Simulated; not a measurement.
# NCd4As3, PBEsol with spin-orbit coupling: a self-consistent calculation at fixed positions

Program: an electronic-structure code (development build), plane waves with its own PAW datasets. The cell is a known structure type with other elements put in, at an estimated volume, with no exact symmetry. It was generated, and needn't be a real material.

## Input

Lengths are in Å, energies in eV and positions fractional. Keys for the starting density, mixing and convergence are left out.

```yaml
crystal:
  lattice:
    - [3.97066897, 0.0176867, 0.02698971]
    - [-1.97001679, 3.55457582, -0.01229232]
    - [-1.90595637, 1.18278369, 11.05880653]
  atoms:
    - { symbol: "N", position: [0.521127, 0.48331, 0.495989] }
    - { symbol: Cd, position: [0.139189, 0.948114, 0.254542] }
    - { symbol: Cd, position: [0.982254, 0.114448, 0.748719] }
    - { symbol: Cd, position: [0.272177, 0.696638, 0.91211] }
    - { symbol: Cd, position: [0.695898, 0.278793, 0.096297] }
    - { symbol: As, position: [0.225472, 0.802903, 0.692342] }
    - { symbol: As, position: [0.811827, 0.254696, 0.31222] }
    - { symbol: As, position: [0.042294, 0.045687, 0.998502] }
kpoints:
  mp_grid: { grid: [5, 5, 2], shift: [0.0, 0.0, 0.5] }
magnetization:
  noncollinear: true
  spin_orbit: true
scf:
  occupations: { method: fermi_dirac }
hamiltonian:
  pseudopotentials: { kind: paw_fr }
  xc: pbesol
basis:
  ecutwfc: 420
```

## Result

- Free energy: -47553.9460 eV per cell, -5944.2432 eV per atom (its zero depends on the PAW datasets)
- Energy extrapolated to zero smearing: -47553.8302 eV per cell
- Valence electrons: 130
- k-points at the start of the run: 25
- Spin: spinor wavefunctions, with every site's spin moment under 0.01 μB

Electrons near each atom are the smooth valence density's integral over a sphere (radii in Å: N 1.02, Cd 1.40, As 1.40). The spheres may overlap, only waves up to 11 Å⁻¹ are summed, and the values aren't ionic charges.

| Atom | Electrons |
|---|---|
| N 1 | 4.10 |
| Cd 2 | 19.17 |
| Cd 3 | 19.28 |
| Cd 4 | 19.22 |
| Cd 5 | 19.21 |
| As 6 | 14.48 |
| As 7 | 14.34 |
| As 8 | 14.63 |

Long-wave Fourier components of the smooth valence density, as its integral over the cell times exp(-iG·r), in electrons:

| h k l | d, Å | Re | Im |
|---|---|---|---|
| 0 0 1 | 11.071 | 30.4 | -0.68 |
| 0 0 2 | 5.536 | -22.4 | 0.98 |
| 0 0 3 | 3.690 | 24.6 | -0.49 |
| 0 1 0 | 3.543 | 28.0 | -9.72 |
| 0 1 1 | 3.484 | -14.7 | -2.44 |
| 1 0 0 | 3.467 | 29.9 | -13.4 |
| 1 -1 -1 | 3.433 | 16.8 | -3.96 |
| 1 0 -1 | 3.399 | -16.1 | -8.81 |
| 1 -1 0 | 3.391 | -15.8 | -5.27 |
| 0 1 -1 | 3.274 | 26.4 | -2.28 |
| 1 0 1 | 3.224 | 26.9 | 0.67 |
| 1 -1 -2 | 3.177 | 20.4 | 3.63 |
| 0 1 2 | 3.141 | -33.1 | -1.12 |
| 1 -1 1 | 3.080 | -28.6 | 6.37 |

A later search on this cell and these settings reached a state 140 meV per atom lower, so the state above isn't the ground state.
